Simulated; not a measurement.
# SYb, r2SCAN +U: a self-consistent calculation at fixed positions

Program: an electronic-structure code (development build), plane waves with its own PAW datasets. The cell is a known structure type with other elements put in, at an estimated volume. It was generated, and needn't be a real material.

## Input

Lengths are in Å, energies in eV and positions fractional. Keys for the starting density, mixing and convergence are left out.

```yaml
crystal:
  lattice:
    - [0.0, 2.771225, 2.771225]
    - [2.771225, 0.0, 2.771225]
    - [2.771225, 2.771225, 0.0]
  atoms:
    - { symbol: S, position: [0.5, 0.5, 0.5] }
    - { symbol: Yb, position: [0.0, 0.0, 0.0] }
kpoints:
  mp_grid: { grid: [6, 6, 6], shift: [0.0, 0.0, 0.0] }
magnetization:
  spin_polarized: false
scf:
  occupations: { method: fermi_dirac, width: 0.0107 }
hamiltonian:
  pseudopotentials: { kind: paw }
  xc: r2scan
  hubbard:
    projectors: all-electron-ortho-atomic
    sites: [{ species: Yb, l: f, u: 4.38, j: 0.64 }]
basis:
  ecutwfc: 500
```

## Result

- Free energy: -14716.2915 eV per cell, -7358.1457 eV per atom (its zero depends on the PAW datasets)
- Energy extrapolated to zero smearing: -14716.2915 eV per cell
- Valence electrons: 30
- k-points at the start of the run: 16
- Spin: not polarised

Electrons near each atom are the smooth valence density's integral over a sphere (radii in Å: S 1.32, Yb 1.40). The spheres may overlap, only waves up to 11 Å⁻¹ are summed, and the values aren't ionic charges.

| Atom | Electrons |
|---|---|
| S 1 | 5.53 |
| Yb 2 | 22.18 |

Eigenvalues of the Hubbard occupation matrices (for one spin):

- Yb 2 4f: 0.99 0.99 0.99 0.99 0.99 0.99 0.99

Long-wave Fourier components of the smooth valence density, as its integral over the cell times exp(-iG·r), in electrons:

| h k l | d, Å | Re | Im |
|---|---|---|---|
| 0 1 0 | 3.200 | 14.2 | 0.00 |
| 1 0 0 | 3.200 | 14.2 | 0.00 |
| 1 1 1 | 3.200 | 14.2 | 0.00 |
| 0 0 1 | 3.200 | 14.2 | 0.00 |
| 0 1 1 | 2.771 | 18.1 | 0.00 |
| 1 0 1 | 2.771 | 18.1 | 0.00 |
| 1 1 0 | 2.771 | 18.1 | 0.00 |
| 1 2 1 | 1.960 | 12.4 | 0.00 |
| 2 1 1 | 1.960 | 12.4 | 0.00 |
| 0 1 -1 | 1.960 | 12.4 | 0.00 |
| 1 0 -1 | 1.960 | 12.4 | 0.00 |
| 1 1 2 | 1.960 | 12.4 | 0.00 |
| 1 -1 0 | 1.960 | 12.4 | 0.00 |
| 0 1 2 | 1.671 | 9.43 | 0.00 |

This state isn't known to be the ground state.
